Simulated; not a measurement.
# Pd3Tl3Nd3, PBE: a self-consistent calculation at fixed positions

Program: an electronic-structure code (development build), plane waves with its own PAW datasets. The cell is strained, with displaced atoms. It was generated, and needn't be a real material.

## Input

Lengths are in Å, energies in eV and positions fractional. Keys for the starting density, mixing and convergence are left out.

```yaml
crystal:
  lattice:
    - [3.930004, 6.628945, 0.077969]
    - [-3.918952, 6.622563, -0.02423]
    - [0.05106, 0.015501, 3.803813]
  atoms:
    - { symbol: Pd, position: [0.988373, 0.000424, 0.559715] }
    - { symbol: Tl, position: [0.275043, 0.738769, 0.044641] }
    - { symbol: Tl, position: [0.789537, 0.983241, 0.032016] }
    - { symbol: Tl, position: [0.981096, 0.278489, 0.093861] }
    - { symbol: Nd, position: [0.609155, 0.413866, 0.49426] }
    - { symbol: Nd, position: [0.397878, 0.983681, 0.542624] }
    - { symbol: Nd, position: [0.030714, 0.579085, 0.459009] }
    - { symbol: Pd, position: [0.324988, 0.325362, 0.064567] }
    - { symbol: Pd, position: [0.666411, 0.615574, 0.011002] }
kpoints:
  mp_grid: { grid: [3, 3, 5], shift: [0.5, 0.5, 0.0] }
magnetization:
  spin_polarized: false
scf:
  occupations: { method: fermi_dirac }
  lower_state_search: "off"
hamiltonian:
  pseudopotentials: { kind: paw }
  xc: pbe
basis:
  ecutwfc: 420
```

## Result

- Free energy: -77241.8932 eV per cell, -8582.4326 eV per atom (its zero depends on the PAW datasets)
- Energy extrapolated to zero smearing: -77240.9984 eV per cell
- Valence electrons: 135
- k-points at the start of the run: 23
- Spin: not polarised

Electrons near each atom are the smooth valence density's integral over a sphere (radii in Å: Pd 1.40, Tl 1.40, Nd 1.40). The spheres may overlap, only waves up to 11 Å⁻¹ are summed, and the values aren't ionic charges.

| Atom | Electrons |
|---|---|
| Pd 1 | 17.60 |
| Tl 2 | 11.55 |
| Tl 3 | 11.58 |
| Tl 4 | 11.60 |
| Nd 5 | 11.75 |
| Nd 6 | 11.55 |
| Nd 7 | 11.68 |
| Pd 8 | 17.36 |
| Pd 9 | 17.55 |

Long-wave Fourier components of the smooth valence density, as its integral over the cell times exp(-iG·r), in electrons:

| h k l | d, Å | Re | Im |
|---|---|---|---|
| 1 0 0 | 6.756 | 5.94 | 0.05 |
| 0 1 0 | 6.747 | -3.67 | -1.68 |
| 1 1 0 | 6.626 | 9.57 | -4.84 |
| 1 -1 0 | 3.923 | 19.9 | 0.20 |
| 2 1 0 | 3.852 | 20.9 | 16.0 |
| 1 2 0 | 3.847 | 19.9 | 13.1 |
| 0 0 1 | 3.803 | 12.5 | -10.5 |
| 2 0 0 | 3.378 | 2.56 | 6.04 |
| 0 2 0 | 3.374 | 14.4 | 2.81 |
| 1 0 1 | 3.353 | -15.1 | 1.20 |
| 0 1 -1 | 3.340 | -9.83 | -11.2 |
| 2 2 0 | 3.313 | -1.46 | -5.54 |
| 1 1 1 | 3.310 | -7.14 | 3.46 |
| 0 1 1 | 3.287 | -20.1 | 10.3 |

This state isn't known to be the ground state.
